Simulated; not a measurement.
# O4Au2KNa4, PBE: a self-consistent calculation at fixed positions

Program: an electronic-structure code (development build), plane waves with its own PAW datasets. The cell is a crystal's, with a point defect. It was generated, and needn't be a real material.

## Input

Lengths are in Å, energies in eV and positions fractional. Keys for the starting density, mixing and convergence are left out.

```yaml
crystal:
  lattice:
    - [10.41914, 0.106539, -0.098907]
    - [0.056843, 5.340916, -0.108579]
    - [-0.038575, -0.079371, 3.89949]
  atoms:
    - { symbol: O, position: [0.162937, 0.794336, 0.883058] }
    - { symbol: O, position: [0.829877, 0.275922, 0.072246] }
    - { symbol: O, position: [0.660591, 0.7641, 0.504892] }
    - { symbol: O, position: [0.350974, 0.213747, 0.375791] }
    - { symbol: Au, position: [0.992487, 0.989185, 0.990108] }
    - { symbol: Au, position: [0.497358, 0.524434, 0.517724] }
    - { symbol: K, position: [0.523482, 0.975843, 0.00835] }
    - { symbol: Na, position: [0.283122, 0.381176, 0.04183] }
    - { symbol: Na, position: [0.754932, 0.603128, 0.894486] }
    - { symbol: Na, position: [0.728373, 0.110047, 0.533766] }
    - { symbol: Na, position: [0.261208, 0.90864, 0.479425] }
kpoints:
  mp_grid: { grid: [2, 4, 5], shift: [0.0, 0.0, 0.0] }
magnetization:
  spin_polarized: false
scf:
  occupations: { method: fermi_dirac, width: 0.1322 }
  lower_state_search: "off"
hamiltonian:
  pseudopotentials: { kind: paw }
  xc: pbe
basis:
  ecutwfc: 420
```

## Result

- Free energy: -36048.3879 eV per cell, -3277.1262 eV per atom (its zero depends on the PAW datasets)
- Energy extrapolated to zero smearing: -36048.2293 eV per cell
- Valence electrons: 107
- k-points at the start of the run: 22
- Spin: not polarised

Electrons near each atom are the smooth valence density's integral over a sphere (radii in Å: O 0.95, Au 1.40, K 1.40, Na 1.40). The spheres may overlap, only waves up to 11 Å⁻¹ are summed, and the values aren't ionic charges.

| Atom | Electrons |
|---|---|
| O 1 | 5.49 |
| O 2 | 5.46 |
| O 3 | 5.60 |
| O 4 | 5.61 |
| Au 5 | 17.65 |
| Au 6 | 17.76 |
| K 7 | 7.94 |
| Na 8 | 9.06 |
| Na 9 | 8.70 |
| Na 10 | 8.58 |
| Na 11 | 8.78 |

Long-wave Fourier components of the smooth valence density, as its integral over the cell times exp(-iG·r), in electrons:

| h k l | d, Å | Re | Im |
|---|---|---|---|
| 1 0 0 | 10.416 | -12.3 | 2.30 |
| 0 1 0 | 5.337 | 10.2 | 3.26 |
| 2 0 0 | 5.208 | -1.39 | 2.76 |
| 1 1 0 | 4.789 | 22.3 | -2.25 |
| 1 -1 0 | 4.711 | 23.6 | -1.57 |
| 0 0 1 | 3.897 | 4.03 | 2.98 |
| 2 1 0 | 3.766 | 22.3 | -0.92 |
| 2 -1 0 | 3.690 | -13.9 | -9.52 |
| 1 0 -1 | 3.672 | 37.1 | -2.52 |
| 1 0 1 | 3.627 | 23.3 | 2.93 |
| 3 0 0 | 3.472 | 2.31 | 1.00 |
| 0 1 -1 | 3.209 | 19.7 | -1.01 |
| 2 0 -1 | 3.148 | -2.61 | 5.18 |
| 2 0 1 | 3.092 | 14.3 | 3.83 |

This state isn't known to be the ground state.
